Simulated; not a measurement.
# O8P2Lu2, r2SCAN: a self-consistent calculation at fixed positions

Program: an electronic-structure code (development build), plane waves with its own PAW datasets. The cell matches entry 1529051 of the Crystallography Open Database, at 1.008 times its volume per atom.

## Input

Lengths are in Å, energies in eV and positions fractional. Keys for the starting density, mixing and convergence are left out.

```yaml
crystal:
  lattice:
    - [-2.28232856, 2.28232856, 5.2109492]
    - [2.28232856, -2.28232856, 5.2109492]
    - [2.28232856, 2.28232856, -5.2109492]
  atoms:
    - { symbol: O, position: [0.17, 0.8473, 0.8557] }
    - { symbol: O, position: [0.3473, 0.9916, 0.6773] }
    - { symbol: O, position: [0.4916, 0.3143, 0.6443] }
    - { symbol: O, position: [0.8143, 0.67, 0.8227] }
    - { symbol: O, position: [0.83, 0.1527, 0.1443] }
    - { symbol: O, position: [0.6527, 0.0084, 0.3227] }
    - { symbol: O, position: [0.5084, 0.6857, 0.3557] }
    - { symbol: O, position: [0.1857, 0.33, 0.1773] }
    - { symbol: P, position: [0.375, 0.125, 0.25] }
    - { symbol: P, position: [0.625, 0.875, 0.75] }
    - { symbol: Lu, position: [0.875, 0.625, 0.25] }
    - { symbol: Lu, position: [0.125, 0.375, 0.75] }
kpoints:
  mp_grid: { grid: [4, 4, 6], shift: [0.0, 0.0, 0.0] }
magnetization:
  spin_polarized: false
scf:
  occupations: { method: gaussian, width: 0.0726 }
  lower_state_search: "off"
hamiltonian:
  pseudopotentials: { kind: paw }
  xc: r2scan
total_charge: -2
basis:
  ecutwfc: 500
```

## Result

- Free energy: -35517.1562 eV per cell, -2959.7630 eV per atom (its zero depends on the PAW datasets)
- Energy extrapolated to zero smearing: -35517.1461 eV per cell
- Valence electrons: 110
- k-points at the start of the run: 52
- Spin: not polarised

Electrons near each atom are the smooth valence density's integral over a sphere (radii in Å: O 0.95, P 1.39, Lu 1.40). The spheres may overlap, only waves up to 11 Å⁻¹ are summed, and the values aren't ionic charges.

| Atom | Electrons |
|---|---|
| O 1 | 6.32 |
| O 2 | 6.32 |
| O 3 | 6.32 |
| O 4 | 6.32 |
| O 5 | 6.32 |
| O 6 | 6.32 |
| O 7 | 6.32 |
| O 8 | 6.32 |
| P 9 | 14.03 |
| P 10 | 14.03 |
| Lu 11 | 23.92 |
| Lu 12 | 23.92 |

Long-wave Fourier components of the smooth valence density, as its integral over the cell times exp(-iG·r), in electrons:

| h k l | d, Å | Re | Im |
|---|---|---|---|
| 1 0 -1 | 4.181 | -17.5 | 0.00 |
| 0 1 0 | 4.181 | -17.5 | 0.00 |
| 0 1 -1 | 4.181 | -17.5 | 0.00 |
| 1 0 0 | 4.181 | 17.5 | 0.00 |
| 2 1 -2 | 2.764 | 12.3 | 0.00 |
| 1 2 -2 | 2.764 | -12.3 | 0.00 |
| 1 2 -1 | 2.764 | 12.3 | 0.00 |
| 2 1 -1 | 2.764 | 12.2 | 0.00 |
| 1 1 -2 | 2.744 | 37.1 | 0.00 |
| 2 0 -1 | 2.744 | -37.1 | 0.00 |
| 0 2 -1 | 2.744 | 37.1 | 0.00 |
| 1 1 0 | 2.744 | -37.1 | 0.00 |
| 2 2 -2 | 2.606 | -49.1 | 0.00 |
| 1 -1 1 | 2.282 | -9.16 | 0.00 |

This state isn't known to be the ground state.
